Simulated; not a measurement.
# Sn2Br4Se4, PBE: a self-consistent calculation at fixed positions

Program: an electronic-structure code (development build), plane waves with its own PAW datasets. The cell is a known structure type with other elements put in, at an estimated volume. It was generated, and needn't be a real material.

## Input

Lengths are in Å, energies in eV and positions fractional. Keys for the starting density, mixing and convergence are left out.

```yaml
crystal:
  lattice:
    - [6.883439, 0.0, 0.0]
    - [-3.426775, 6.007777, 0.0]
    - [-2.804487, 1.700008, 6.876286]
  atoms:
    - { symbol: Sn, position: [0.2534, 0.1276, 0.0003] }
    - { symbol: Sn, position: [0.7466, 0.8724, 0.9997] }
    - { symbol: Br, position: [0.6519, 0.2339, 0.2301] }
    - { symbol: Br, position: [0.3481, 0.7661, 0.7699] }
    - { symbol: Br, position: [0.5222, 0.3506, 0.77] }
    - { symbol: Br, position: [0.4778, 0.6494, 0.23] }
    - { symbol: Se, position: [0.0388, 0.7822, 0.1332] }
    - { symbol: Se, position: [0.9612, 0.2178, 0.8668] }
    - { symbol: Se, position: [0.0907, 0.1692, 0.3254] }
    - { symbol: Se, position: [0.9093, 0.8308, 0.6746] }
kpoints:
  mp_grid: { grid: [3, 3, 3], shift: [0.0, 0.5, 0.5] }
magnetization:
  spin_polarized: false
scf:
  occupations: { method: fermi_dirac, width: 0.1484 }
  lower_state_search: "off"
hamiltonian:
  pseudopotentials: { kind: paw }
  xc: pbe
basis:
  ecutwfc: 420
```

## Result

- Free energy: -45051.2802 eV per cell, -4505.1280 eV per atom (its zero depends on the PAW datasets)
- Energy extrapolated to zero smearing: -45051.0748 eV per cell
- Valence electrons: 120
- k-points at the start of the run: 14
- Spin: not polarised

Electrons near each atom are the smooth valence density's integral over a sphere (radii in Å: Sn 1.40, Br 1.40, Se 1.40). The spheres may overlap, only waves up to 11 Å⁻¹ are summed, and the values aren't ionic charges.

| Atom | Electrons |
|---|---|
| Sn 1 | 12.88 |
| Sn 2 | 12.88 |
| Br 3 | 6.05 |
| Br 4 | 6.05 |
| Br 5 | 6.07 |
| Br 6 | 6.07 |
| Se 7 | 15.61 |
| Se 8 | 15.61 |
| Se 9 | 14.61 |
| Se 10 | 14.61 |

Long-wave Fourier components of the smooth valence density, as its integral over the cell times exp(-iG·r), in electrons:

| h k l | d, Å | Re | Im |
|---|---|---|---|
| 0 0 1 | 6.876 | 33.5 | 0.00 |
| 0 1 0 | 5.832 | 30.3 | 0.00 |
| 1 0 0 | 5.825 | 33.6 | 0.00 |
| 1 -1 -1 | 5.557 | 8.46 | 0.00 |
| 1 -1 0 | 5.386 | 35.1 | 0.00 |
| 0 1 1 | 5.091 | 9.08 | 0.00 |
| 1 0 -1 | 5.041 | 16.1 | 0.00 |
| 1 0 1 | 4.019 | -6.01 | 0.00 |
| 0 1 -1 | 3.999 | 13.8 | 0.00 |
| 1 -1 -2 | 3.712 | 36.7 | 0.00 |
| 1 -1 1 | 3.561 | -2.64 | 0.00 |
| 1 1 0 | 3.465 | 6.09 | 0.00 |
| 1 -2 -1 | 3.446 | -2.09 | 0.00 |
| 0 0 2 | 3.438 | -11.7 | 0.00 |

This state isn't known to be the ground state.
